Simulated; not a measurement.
# V2B4, LDA +U with spin-orbit coupling: a self-consistent calculation at fixed positions

Program: an electronic-structure code (development build), plane waves with its own PAW datasets. The cell is strained, with displaced atoms. It was generated, and needn't be a real material.

## Input

Lengths are in Å, energies in eV and positions fractional. Keys for the starting density, mixing and convergence are left out.

```yaml
crystal:
  lattice:
    - [2.87711, 0.031168, -2.910541]
    - [-1.413215, 2.471553, -0.001614]
    - [2.870915, 0.023776, 2.904488]
  atoms:
    - { symbol: V, position: [0.006915, 0.038181, 0.976215], spin: 2, spin_axis: [0.70297, 0.00582, 0.71119] }
    - { symbol: V, position: [0.458664, 0.999442, 0.521608], spin: 2, spin_axis: [0.70297, 0.00582, 0.71119] }
    - { symbol: B, position: [0.416815, 0.622281, 0.913219] }
    - { symbol: B, position: [0.891106, 0.572548, 0.381774] }
    - { symbol: B, position: [0.086533, 0.35768, 0.547283] }
    - { symbol: B, position: [0.564889, 0.264804, 0.100311] }
kpoints:
  mp_grid: { grid: [5, 7, 5], shift: [0.5, 0.0, 0.0] }
magnetization:
  noncollinear: true
  spin_orbit: true
scf:
  occupations: { method: cold, width: 0.0336 }
hamiltonian:
  pseudopotentials: { kind: paw_fr }
  xc: lda
  hubbard:
    projectors: all-electron-ortho-atomic
    sites: [{ species: V, l: d, u_eff: 1.16 }]
basis:
  ecutwfc: 420
```

## Result

- Free energy: -6319.4591 eV per cell, -1053.2432 eV per atom (its zero depends on the PAW datasets)
- Energy extrapolated to zero smearing: -6319.4591 eV per cell
- Valence electrons: 38
- k-points at the start of the run: 175
- Spin: spinor wavefunctions, with every site's spin moment under 0.01 μB

Electrons near each atom are the smooth valence density's integral over a sphere (radii in Å: V 1.40, B 1.15). The spheres may overlap, only waves up to 11 Å⁻¹ are summed, and the values aren't ionic charges.

| Atom | Electrons |
|---|---|
| V 1 | 13.50 |
| V 2 | 13.63 |
| B 3 | 3.96 |
| B 4 | 4.09 |
| B 5 | 4.01 |
| B 6 | 4.05 |

Eigenvalues of the Hubbard occupation matrices (spin and orbital together):

- V 1 3d: 0.36 0.36 0.38 0.38 0.40 0.40 0.43 0.43 0.44 0.44
- V 2 3d: 0.36 0.36 0.38 0.38 0.39 0.39 0.44 0.45 0.46 0.46

Long-wave Fourier components of the smooth valence density, as the integral over the cell of the density times exp(-iG·r), in electrons:

| h k l | d, Å | Re | Im |
|---|---|---|---|
| 1 0 0 | 3.804 | 0.03 | -2.93 |
| 0 0 1 | 3.793 | -0.08 | 1.90 |
| 1 0 -1 | 2.908 | 10.1 | 1.79 |
| 0 1 -1 | 2.558 | 0.74 | -3.77 |
| 1 -1 0 | 2.556 | -0.68 | -0.35 |
| 1 0 1 | 2.509 | 12.5 | 1.37 |
| 0 1 0 | 2.485 | 11.6 | -2.47 |
| 1 -1 1 | 2.467 | 12.2 | 3.72 |
| 2 0 0 | 1.902 | 10.8 | 2.29 |
| 0 0 2 | 1.897 | 11.0 | 0.33 |
| 1 1 -1 | 1.891 | 10.8 | 0.06 |
| 1 -1 -1 | 1.887 | 11.3 | 1.81 |
| 2 -1 0 | 1.882 | 10.4 | 3.23 |
| 0 1 -2 | 1.881 | 10.2 | -0.98 |

This state isn't known to be the ground state.
